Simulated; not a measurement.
# Be8Fe4, r2SCAN: a self-consistent calculation at fixed positions

Program: an electronic-structure code (development build), plane waves with its own PAW datasets. The cell is strained, with displaced atoms. It was generated, and needn't be a real material.

## Input

Lengths are in Å, energies in eV and positions fractional. Keys for the starting density, mixing and convergence are left out.

```yaml
crystal:
  lattice:
    - [4.203869, -0.016802, -0.078726]
    - [-2.116485, 3.789337, -0.034335]
    - [-0.12809, -0.138459, 6.846791]
  atoms:
    - { symbol: Be, position: [0.866323, 0.680495, 0.252586] }
    - { symbol: Be, position: [0.156306, 0.827596, 0.747952] }
    - { symbol: Be, position: [0.256785, 0.125402, 0.239359] }
    - { symbol: Be, position: [0.16411, 0.314375, 0.720246] }
    - { symbol: Be, position: [0.798279, 0.173177, 0.265824] }
    - { symbol: Be, position: [0.693103, 0.90958, 0.758784] }
    - { symbol: Be, position: [0.981271, 0.97486, 0.996105] }
    - { symbol: Be, position: [0.960096, 0.969599, 0.532373] }
    - { symbol: Fe, position: [0.390566, 0.673182, 0.071013] }
    - { symbol: Fe, position: [0.66985, 0.290823, 0.541254] }
    - { symbol: Fe, position: [0.344312, 0.671591, 0.422347] }
    - { symbol: Fe, position: [0.675085, 0.342026, 0.929575] }
kpoints:
  mp_grid: { grid: [5, 5, 3], shift: [0.5, 0.0, 0.5] }
magnetization:
  spin_polarized: false
scf:
  occupations: { method: fermi_dirac }
  lower_state_search: "off"
hamiltonian:
  pseudopotentials: { kind: paw }
  xc: r2scan
basis:
  ecutwfc: 500
```

## Result

- Free energy: -18686.6800 eV per cell, -1557.2233 eV per atom (its zero depends on the PAW datasets)
- Energy extrapolated to zero smearing: -18686.4688 eV per cell
- Valence electrons: 80
- k-points at the start of the run: 38
- Spin: not polarised

Electrons near each atom are the smooth valence density's integral over a sphere (radii in Å: Be 1.31, Fe 1.40). The spheres may overlap, only waves up to 11 Å⁻¹ are summed, and the values aren't ionic charges.

| Atom | Electrons |
|---|---|
| Be 1 | 2.58 |
| Be 2 | 2.45 |
| Be 3 | 2.51 |
| Be 4 | 2.53 |
| Be 5 | 2.57 |
| Be 6 | 2.74 |
| Be 7 | 2.56 |
| Be 8 | 2.72 |
| Fe 9 | 15.88 |
| Fe 10 | 16.03 |
| Fe 11 | 15.96 |
| Fe 12 | 15.82 |

Long-wave Fourier components of the smooth valence density, as its integral over the cell times exp(-iG·r), in electrons:

| h k l | d, Å | Re | Im |
|---|---|---|---|
| 0 0 1 | 6.839 | -0.94 | -2.85 |
| 0 1 0 | 3.779 | -18.6 | -0.34 |
| 1 -1 0 | 3.686 | -21.5 | 3.92 |
| 1 0 0 | 3.658 | -25.2 | 4.23 |
| 0 0 2 | 3.420 | 29.7 | 3.56 |
| 0 1 -1 | 3.365 | -19.1 | 0.72 |
| 1 0 -1 | 3.298 | 12.4 | -2.02 |
| 1 -1 -1 | 3.263 | -9.34 | 0.52 |
| 0 1 1 | 3.253 | 13.0 | 4.42 |
| 1 -1 1 | 3.227 | 20.9 | -1.37 |
| 1 0 1 | 3.158 | -15.9 | 4.66 |
| 0 1 -2 | 2.587 | -12.9 | 0.35 |
| 1 0 -2 | 2.566 | -14.6 | 4.91 |
| 1 -1 -2 | 2.524 | -16.9 | 2.68 |

This state isn't known to be the ground state.
